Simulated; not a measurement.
# O24Ba8Pb8, r2SCAN: a self-consistent calculation at fixed positions

Program: an electronic-structure code (development build), plane waves with its own PAW datasets. The cell is a slab in vacuum. It was generated, and needn't be a real material.

## Input

Lengths are in Å, energies in eV and positions fractional. Keys for the starting density, mixing and convergence are left out.

```yaml
crystal:
  lattice:
    - [5.748689, 0.0, 0.0]
    - [-2.734966, 5.341049, 0.0]
    - [0.0, 0.0, 35.3223485]
  atoms:
    - { symbol: O, position: [0.557894, 0.453862, 0.34258625] }
    - { symbol: O, position: [0.898315, 0.141357, 0.47882423] }
    - { symbol: O, position: [0.219225, 0.810053, 0.61649764] }
    - { symbol: O, position: [0.600185, 0.492139, 0.75136628] }
    - { symbol: O, position: [0.880459, 0.145, 0.2773183] }
    - { symbol: O, position: [0.178799, 0.804682, 0.41036816] }
    - { symbol: O, position: [0.508397, 0.482545, 0.55250961] }
    - { symbol: O, position: [0.889953, 0.181633, 0.69171333] }
    - { symbol: Ba, position: [0.383294, 0.147503, 0.26939775] }
    - { symbol: Ba, position: [0.730252, 0.821193, 0.4122196] }
    - { symbol: Ba, position: [0.061671, 0.501118, 0.55443571] }
    - { symbol: Ba, position: [0.402684, 0.187323, 0.69123122] }
    - { symbol: Ba, position: [0.043822, 0.463459, 0.34483038] }
    - { symbol: Ba, position: [0.394209, 0.118362, 0.47857385] }
    - { symbol: Ba, position: [0.710202, 0.808323, 0.61582192] }
    - { symbol: Ba, position: [0.0742, 0.502431, 0.75504818] }
    - { symbol: Pb, position: [0.028273, 0.462927, 0.24064085] }
    - { symbol: Pb, position: [0.375086, 0.105002, 0.37432133] }
    - { symbol: Pb, position: [0.726432, 0.792939, 0.51653821] }
    - { symbol: Pb, position: [0.040859, 0.459109, 0.64959584] }
    - { symbol: Pb, position: [0.699736, 0.79734, 0.30724315] }
    - { symbol: Pb, position: [0.047036, 0.481597, 0.44696007] }
    - { symbol: Pb, position: [0.384872, 0.162205, 0.58685662] }
    - { symbol: Pb, position: [0.732208, 0.814127, 0.72083569] }
    - { symbol: O, position: [0.489232, 0.917591, 0.34330397] }
    - { symbol: O, position: [0.810629, 0.598521, 0.48096261] }
    - { symbol: O, position: [0.17057, 0.275607, 0.61778611] }
    - { symbol: O, position: [0.504269, 0.905524, 0.75461817] }
    - { symbol: O, position: [0.93337, 0.674544, 0.27367762] }
    - { symbol: O, position: [0.271633, 0.334996, 0.41405005] }
    - { symbol: O, position: [0.611265, 0.050052, 0.54883393] }
    - { symbol: O, position: [0.956125, 0.715805, 0.6827959] }
    - { symbol: O, position: [0.020941, 0.973888, 0.34601854] }
    - { symbol: O, position: [0.369361, 0.6531, 0.48604339] }
    - { symbol: O, position: [0.697269, 0.351406, 0.62113909] }
    - { symbol: O, position: [0.989284, 0.990263, 0.75935915] }
    - { symbol: O, position: [0.400403, 0.598456, 0.26796076] }
    - { symbol: O, position: [0.749784, 0.293242, 0.4078301] }
    - { symbol: O, position: [0.075507, 0.986504, 0.54388534] }
    - { symbol: O, position: [0.411248, 0.661599, 0.67920343] }
kpoints:
  mp_grid: { grid: [4, 4, 1], shift: [0.0, 0.0, 0.0] }
magnetization:
  spin_polarized: false
scf:
  occupations: { method: gaussian, width: 0.0286 }
  lower_state_search: "off"
hamiltonian:
  pseudopotentials: { kind: paw }
  xc: r2scan
efield:
  axis: 3
  dipole_correction: true
  amplitude: 0.027
basis:
  ecutwfc: 500
```

## Result

- Free energy: -156731.6388 eV per cell, -3918.2910 eV per atom (its zero depends on the PAW datasets)
- Energy extrapolated to zero smearing: -156731.6360 eV per cell
- Valence electrons: 336
- k-points at the start of the run: 10
- Spin: not polarised

Electrons near each atom are the smooth valence density's integral over a sphere (radii in Å: O 0.95, Ba 1.40, Pb 1.40). The spheres may overlap, only waves up to 11 Å⁻¹ are summed, and the values aren't ionic charges.

| Atom | Electrons |
|---|---|
| O 1 | 5.66 |
| O 2 | 5.66 |
| O 3 | 5.69 |
| O 4 | 5.59 |
| O 5 | 5.70 |
| O 6 | 5.74 |
| O 7 | 5.74 |
| O 8 | 5.69 |
| Ba 9 | 7.33 |
| Ba 10 | 7.38 |
| Ba 11 | 7.40 |
| Ba 12 | 7.36 |
| Ba 13 | 7.38 |
| Ba 14 | 7.37 |
| Ba 15 | 7.39 |
| Ba 16 | 7.34 |
| Pb 17 | 12.33 |
| Pb 18 | 12.52 |
| Pb 19 | 12.47 |
| Pb 20 | 12.50 |
| Pb 21 | 12.24 |
| Pb 22 | 12.25 |
| Pb 23 | 12.44 |
| Pb 24 | 12.61 |
| O 25 | 5.83 |
| O 26 | 5.79 |
| O 27 | 5.85 |
| O 28 | 5.53 |
| O 29 | 5.75 |
| O 30 | 5.64 |
| O 31 | 5.64 |
| O 32 | 5.67 |
| O 33 | 5.73 |
| O 34 | 5.69 |
| O 35 | 5.79 |
| O 36 | 5.56 |
| O 37 | 5.69 |
| O 38 | 5.70 |
| O 39 | 5.71 |
| O 40 | 5.66 |

Long-wave Fourier components of the smooth valence density, as its integral over the cell times exp(-iG·r), in electrons:

| h k l | d, Å | Re | Im |
|---|---|---|---|
| 0 0 1 | 35.322 | -191 | 4.42 |
| 0 0 2 | 17.661 | -30.5 | -0.54 |
| 0 0 3 | 11.774 | 57.1 | -1.52 |
| 0 0 4 | 8.831 | 26.1 | -3.40 |
| 0 0 5 | 7.064 | -22.3 | 2.98 |
| 0 0 6 | 5.887 | -27.1 | 3.86 |
| 0 1 0 | 5.341 | -9.96 | 9.43 |
| 0 1 1 | 5.281 | -4.28 | 2.65 |
| 0 1 -1 | 5.281 | 5.72 | -2.89 |
| 1 0 0 | 5.117 | 11.3 | 8.00 |
| 0 1 2 | 5.112 | 1.98 | -0.71 |
| 0 1 -2 | 5.112 | 10.9 | -20.4 |
| 1 0 1 | 5.064 | -5.80 | -2.78 |
| 1 0 -1 | 5.064 | 5.31 | 2.00 |

This state isn't known to be the ground state.
